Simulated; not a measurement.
# Mn4U2, PBE: a self-consistent calculation at fixed positions

Program: an electronic-structure code (development build), plane waves with its own PAW datasets. The cell matches entry 1537956 of the Crystallography Open Database, at 1.011 times its volume per atom.

## Input

Lengths are in Å, energies in eV and positions fractional. Keys for the starting density, mixing and convergence are left out.

```yaml
crystal:
  lattice:
    - [0.0, 3.58762709, 3.58762709]
    - [3.58762709, 0.0, 3.58762709]
    - [3.58762709, 3.58762709, 0.0]
  atoms:
    - { symbol: Mn, position: [0.625, 0.625, 0.625] }
    - { symbol: Mn, position: [0.125, 0.625, 0.625] }
    - { symbol: Mn, position: [0.625, 0.625, 0.125] }
    - { symbol: Mn, position: [0.625, 0.125, 0.625] }
    - { symbol: U, position: [0.0, 0.0, 0.0] }
    - { symbol: U, position: [0.25, 0.25, 0.25] }
kpoints:
  mp_grid: { grid: [4, 4, 4], shift: [0.0, 0.0, 0.0] }
magnetization:
  spin_polarized: true
scf:
  occupations: { method: fermi_dirac }
hamiltonian:
  pseudopotentials: { kind: paw }
  xc: pbe
basis:
  ecutwfc: 420
```

## Result

- Free energy: -43776.6333 eV per cell, -7296.1056 eV per atom (its zero depends on the PAW datasets)
- Energy extrapolated to zero smearing: -43776.4598 eV per cell
- Valence electrons: 88
- k-points at the start of the run: 8
- Spin: collinear
- Total spin moment of the cell: about 3.8 μB

Electrons near each atom are the smooth valence density's integral over a sphere (radii in Å: Mn 1.40, U 1.40). The spheres may overlap, only waves up to 11 Å⁻¹ are summed, and the values aren't ionic charges. The spin moments are the program's own, from other spheres that don't overlap.

| Atom | Electrons | Spin moment, μB |
|---|---|---|
| Mn 1 | 14.90 | 1.75 |
| Mn 2 | 14.90 | 1.75 |
| Mn 3 | 14.90 | 1.75 |
| Mn 4 | 14.90 | 1.75 |
| U 5 | 11.18 | -1.39 |
| U 6 | 11.18 | -1.39 |

Long-wave Fourier components of the smooth valence density, as the integral over the cell of the density times exp(-iG·r), in electrons:

| h k l | d, Å | Re | Im |
|---|---|---|---|
| 0 0 1 | 4.143 | -8.96 | 8.96 |
| 0 1 0 | 4.143 | -8.96 | 8.96 |
| 1 0 0 | 4.143 | -8.96 | 8.96 |
| 1 1 1 | 4.143 | -8.96 | -8.96 |
| 0 1 -1 | 2.537 | 7.75 | 0.00 |
| 1 0 -1 | 2.537 | 7.75 | 0.00 |
| 1 1 2 | 2.537 | 7.75 | 0.00 |
| 1 2 1 | 2.537 | 7.75 | 0.00 |
| 1 -1 0 | 2.537 | 7.75 | 0.00 |
| 2 1 1 | 2.537 | 7.75 | 0.00 |
| 0 1 2 | 2.163 | 13.9 | 13.9 |
| 0 2 1 | 2.163 | 13.9 | 13.9 |
| 1 0 2 | 2.163 | 13.9 | 13.9 |
| 1 1 -1 | 2.163 | 13.9 | -13.9 |

This state isn't known to be the ground state. An open f shell has many self-consistent states, and a run often ends in a higher one.
